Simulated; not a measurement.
# F11Hf2VNa, LDA: a self-consistent calculation at fixed positions

Program: an electronic-structure code (development build), plane waves with its own PAW datasets. The cell matches entry 1532199 of the Crystallography Open Database, at 0.991 times its volume per atom.

## Input

Lengths are in Å, energies in eV and positions fractional. Keys for the starting density, mixing and convergence are left out.

```yaml
crystal:
  lattice:
    - [4.53821307, 3.36889425, 0.0]
    - [4.53821307, -3.36889425, 0.0]
    - [3.39268934, 0.0, -6.92533807]
  atoms:
    - { symbol: F, position: [0.26589, 0.26589, 0.89111] }
    - { symbol: F, position: [0.73411, 0.73411, 0.10889] }
    - { symbol: Hf, position: [0.50282, 0.50282, 0.7662] }
    - { symbol: Hf, position: [0.49718, 0.49718, 0.2338] }
    - { symbol: V, position: [0.0, 0.0, 0.5] }
    - { symbol: F, position: [0.5, 0.5, 0.5] }
    - { symbol: F, position: [0.22143, 0.80249, 0.69197] }
    - { symbol: F, position: [0.19751, 0.77857, 0.30803] }
    - { symbol: F, position: [0.77857, 0.19751, 0.30803] }
    - { symbol: F, position: [0.80249, 0.22143, 0.69197] }
    - { symbol: F, position: [0.33117, 0.66883, 0.0] }
    - { symbol: F, position: [0.66883, 0.33117, 0.0] }
    - { symbol: Na, position: [0.0, 0.0, 0.0] }
    - { symbol: F, position: [0.25288, 0.25288, 0.35132] }
    - { symbol: F, position: [0.74712, 0.74712, 0.64868] }
kpoints:
  mp_grid: { grid: [4, 4, 3], shift: [0.5, 0.5, 0.5] }
magnetization:
  spin_polarized: false
scf:
  occupations: { method: cold, width: 0.0214 }
  lower_state_search: "off"
hamiltonian:
  pseudopotentials: { kind: paw }
  xc: lda
basis:
  ecutwfc: 420
```

## Result

- Free energy: -44030.4805 eV per cell, -2935.3654 eV per atom (its zero depends on the PAW datasets)
- Energy extrapolated to zero smearing: -44030.4799 eV per cell
- Valence electrons: 151
- k-points at the start of the run: 16
- Spin: not polarised

Electrons near each atom are the smooth valence density's integral over a sphere (radii in Å: F 0.96, Hf 1.40, V 1.40, Na 1.40). The spheres may overlap, only waves up to 11 Å⁻¹ are summed, and the values aren't ionic charges.

| Atom | Electrons |
|---|---|
| F 1 | 6.74 |
| F 2 | 6.74 |
| Hf 3 | 24.57 |
| Hf 4 | 24.57 |
| V 5 | 12.22 |
| F 6 | 6.76 |
| F 7 | 6.73 |
| F 8 | 6.73 |
| F 9 | 6.73 |
| F 10 | 6.73 |
| F 11 | 6.75 |
| F 12 | 6.75 |
| Na 13 | 8.44 |
| F 14 | 6.73 |
| F 15 | 6.73 |

Long-wave Fourier components of the smooth valence density, as its integral over the cell times exp(-iG·r), in electrons:

| h k l | d, Å | Re | Im |
|---|---|---|---|
| 0 0 1 | 6.925 | 1.02 | 0.00 |
| 1 0 0 | 5.193 | -33.1 | 0.00 |
| 0 1 0 | 5.193 | -33.1 | 0.00 |
| 0 1 1 | 4.860 | -12.7 | 0.00 |
| 1 0 1 | 4.860 | -12.7 | 0.00 |
| 1 1 1 | 4.477 | 0.63 | 0.00 |
| 1 1 0 | 4.075 | 75.8 | 0.00 |
| 1 0 -1 | 3.688 | -6.61 | 0.00 |
| 0 1 -1 | 3.688 | -6.61 | 0.00 |
| 1 1 2 | 3.508 | -24.2 | 0.00 |
| 0 0 2 | 3.463 | -21.6 | 0.00 |
| 1 -1 0 | 3.369 | 55.5 | 0.00 |
| 0 1 2 | 3.346 | 57.9 | 0.00 |
| 1 0 2 | 3.346 | 57.9 | 0.00 |

This state isn't known to be the ground state.
